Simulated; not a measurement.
# BaBeGeH, PBE with spin-orbit coupling: a self-consistent calculation at fixed positions

Program: an electronic-structure code (development build), plane waves with its own PAW datasets. The cell is a known structure type with other elements put in, then strained and with its atoms displaced. It was generated, and needn't be a real material.

## Input

Lengths are in Å, energies in eV and positions fractional. Keys for the starting density, mixing and convergence are left out.

```yaml
crystal:
  lattice:
    - [2.079022, 3.68636, -0.007338]
    - [-2.14847, 3.726457, -0.029544]
    - [0.026659, -0.025564, 5.078262]
  atoms:
    - { symbol: Ba, position: [0.991692, 0.004979, 0.006213] }
    - { symbol: Be, position: [0.66131, 0.662713, 0.543107] }
    - { symbol: Ge, position: [0.320913, 0.354453, 0.450161] }
    - { symbol: H, position: [0.668821, 0.665423, 0.864021] }
kpoints:
  mp_grid: { grid: [5, 5, 4], shift: [0.0, 0.5, 0.5] }
magnetization:
  noncollinear: true
  spin_orbit: true
scf:
  occupations: { method: fermi_dirac }
hamiltonian:
  pseudopotentials: { kind: paw_fr }
  xc: pbe
basis:
  ecutwfc: 420
```

## Result

- Free energy: -10358.9213 eV per cell, -2589.7303 eV per atom (its zero depends on the PAW datasets)
- Energy extrapolated to zero smearing: -10358.8726 eV per cell
- Valence electrons: 27
- k-points at the start of the run: 50
- Spin: spinor wavefunctions, with every site's spin moment under 0.01 μB

Electrons near each atom are the smooth valence density's integral over a sphere (radii in Å: Ba 1.40, Be 1.31, Ge 1.40, H 0.66). The spheres may overlap, only waves up to 11 Å⁻¹ are summed, and the values aren't ionic charges.

| Atom | Electrons |
|---|---|
| Ba 1 | 7.41 |
| Be 2 | 1.73 |
| Ge 3 | 12.87 |
| H 4 | 0.66 |

Long-wave Fourier components of the smooth valence density, as its integral over the cell times exp(-iG·r), in electrons:

| h k l | d, Å | Re | Im |
|---|---|---|---|
| 0 0 1 | 5.078 | -5.65 | -2.96 |
| 1 1 0 | 3.706 | -0.93 | 8.24 |
| 0 1 0 | 3.702 | -2.72 | -7.25 |
| 1 0 0 | 3.642 | -0.82 | -7.99 |
| 0 1 -1 | 3.011 | 12.1 | 5.85 |
| 1 1 -1 | 3.008 | 4.27 | -8.98 |
| 1 1 1 | 2.979 | 10.7 | -7.19 |
| 0 1 1 | 2.971 | 5.98 | 8.47 |
| 1 0 1 | 2.965 | 4.01 | 9.22 |
| 1 0 -1 | 2.954 | 10.5 | 7.59 |
| 0 0 2 | 2.539 | 9.49 | 5.45 |
| 1 2 0 | 2.151 | 9.49 | -1.43 |
| 2 1 0 | 2.116 | 9.36 | 0.26 |
| 1 -1 0 | 2.113 | 9.24 | 1.67 |

This state isn't known to be the ground state.
